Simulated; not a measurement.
# AgDyO2, PBE: a self-consistent calculation at fixed positions

Program: an electronic-structure code (development build), plane waves with its own PAW datasets. The cell is a known structure type with other elements put in, then strained and with its atoms displaced. It was generated, and needn't be a real material.

## Input

Lengths are in Å, energies in eV and positions fractional. Keys for the starting density, mixing and convergence are left out.

```yaml
crystal:
  lattice:
    - [3.423268, 0.066726, -0.030666]
    - [-1.653848, 2.926212, -0.029426]
    - [-1.747586, 0.860103, 6.488544]
  atoms:
    - { symbol: Ag, position: [0.102776, 0.02646, 0.035694] }
    - { symbol: Dy, position: [0.515646, 0.499851, 0.513279] }
    - { symbol: O, position: [0.08955, 0.920655, 0.287373] }
    - { symbol: O, position: [0.88613, 0.06196, 0.712702] }
kpoints:
  mp_grid: { grid: [6, 6, 3], shift: [0.5, 0.5, 0.0] }
magnetization:
  spin_polarized: false
scf:
  occupations: { method: fermi_dirac }
  lower_state_search: "off"
hamiltonian:
  pseudopotentials: { kind: paw }
  xc: pbe
basis:
  ecutwfc: 420
```

## Result

- Free energy: -19327.8978 eV per cell, -4831.9745 eV per atom (its zero depends on the PAW datasets)
- Energy extrapolated to zero smearing: -19327.5305 eV per cell
- Valence electrons: 51
- k-points at the start of the run: 54
- Spin: not polarised

Electrons near each atom are the smooth valence density's integral over a sphere (radii in Å: Ag 1.40, Dy 1.40, O 0.95). The spheres may overlap, only waves up to 11 Å⁻¹ are summed, and the values aren't ionic charges.

| Atom | Electrons |
|---|---|
| Ag 1 | 18.82 |
| Dy 2 | 17.92 |
| O 3 | 5.87 |
| O 4 | 5.63 |

Long-wave Fourier components of the smooth valence density, as its integral over the cell times exp(-iG·r), in electrons:

| h k l | d, Å | Re | Im |
|---|---|---|---|
| 0 0 1 | 6.485 | -3.44 | -2.33 |
| 0 0 2 | 3.243 | 16.7 | -7.99 |
| 1 0 0 | 2.963 | 4.56 | -5.69 |
| 0 1 0 | 2.936 | 7.71 | -1.61 |
| 1 0 -1 | 2.901 | 27.0 | -4.93 |
| 1 -1 -1 | 2.881 | 6.02 | -2.72 |
| 0 1 1 | 2.807 | 24.8 | -5.41 |
| 1 -1 0 | 2.791 | 26.5 | -6.55 |
| 0 1 -1 | 2.560 | 17.1 | 1.31 |
| 1 0 1 | 2.528 | 11.8 | -10.8 |
| 1 -1 -2 | 2.499 | 15.3 | 0.26 |
| 1 0 -2 | 2.416 | -7.84 | -3.37 |
| 1 -1 1 | 2.332 | -9.56 | -4.82 |
| 0 1 2 | 2.322 | -9.17 | -4.52 |

This state isn't known to be the ground state.
